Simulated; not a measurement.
# Y2Se2Mo2, a composed functional: a self-consistent calculation at fixed positions

Program: an electronic-structure code (development build), plane waves with its own PAW datasets. The cell is a known structure type with other elements put in, then strained and with its atoms displaced. It was generated, and needn't be a real material.

## Input

Lengths are in Å, energies in eV and positions fractional. Keys for the starting density, mixing and convergence are left out.

```yaml
crystal:
  lattice:
    - [4.626797, 0.073808, 0.042169]
    - [0.073808, 4.463908, -0.042169]
    - [0.06834, -0.068341, 7.226502]
  atoms:
    - { symbol: "Y", position: [0.252226, 0.260835, 0.659416] }
    - { symbol: "Y", position: [0.759139, 0.741853, 0.346069] }
    - { symbol: Se, position: [0.279761, 0.27703, 0.226699] }
    - { symbol: Se, position: [0.704913, 0.72823, 0.793607] }
    - { symbol: Mo, position: [0.735613, 0.261309, 0.999381] }
    - { symbol: Mo, position: [0.260009, 0.757911, 0.991885] }
kpoints:
  mp_grid: { grid: [4, 4, 3], shift: [0.0, 0.0, 0.0] }
magnetization:
  spin_polarized: false
scf:
  occupations: { method: fermi_dirac }
  lower_state_search: "off"
hamiltonian:
  pseudopotentials: { kind: paw }
  xc:
    exchange: { pbe: { weight: 1.0, kappa: 0.993, mu: 0.1563 } }
    correlation: lda
basis:
  ecutwfc: 420
```

## Result

- Free energy: -28581.5295 eV per cell, -4763.5883 eV per atom (its zero depends on the PAW datasets)
- Energy extrapolated to zero smearing: -28581.3947 eV per cell
- Valence electrons: 82
- k-points at the start of the run: 26
- Spin: not polarised

Electrons near each atom are the smooth valence density's integral over a sphere (radii in Å: Y 1.40, Se 1.40, Mo 1.40). The spheres may overlap, only waves up to 11 Å⁻¹ are summed, and the values aren't ionic charges.

| Atom | Electrons |
|---|---|
| Y 1 | 8.82 |
| Y 2 | 8.79 |
| Se 3 | 15.05 |
| Se 4 | 15.18 |
| Mo 5 | 12.50 |
| Mo 6 | 12.50 |

Long-wave Fourier components of the smooth valence density, as its integral over the cell times exp(-iG·r), in electrons:

| h k l | d, Å | Re | Im |
|---|---|---|---|
| 0 0 1 | 7.225 | 20.9 | 0.49 |
| 1 0 0 | 4.624 | -7.56 | -0.37 |
| 0 1 0 | 4.462 | -5.19 | 0.05 |
| 1 0 1 | 3.929 | -15.0 | -0.25 |
| 1 0 -1 | 3.861 | 9.04 | 2.76 |
| 0 1 -1 | 3.829 | 12.8 | 0.97 |
| 0 1 1 | 3.764 | -13.9 | 1.72 |
| 0 0 2 | 3.612 | -8.56 | 4.03 |
| 1 1 0 | 3.265 | -15.8 | -0.97 |
| 1 -1 0 | 3.159 | 17.2 | -0.07 |
| 1 1 -1 | 2.976 | 9.14 | -2.49 |
| 1 1 1 | 2.974 | 24.5 | -0.75 |
| 1 -1 1 | 2.924 | -18.5 | -1.24 |
| 1 0 2 | 2.873 | -13.4 | 0.92 |

This state isn't known to be the ground state.
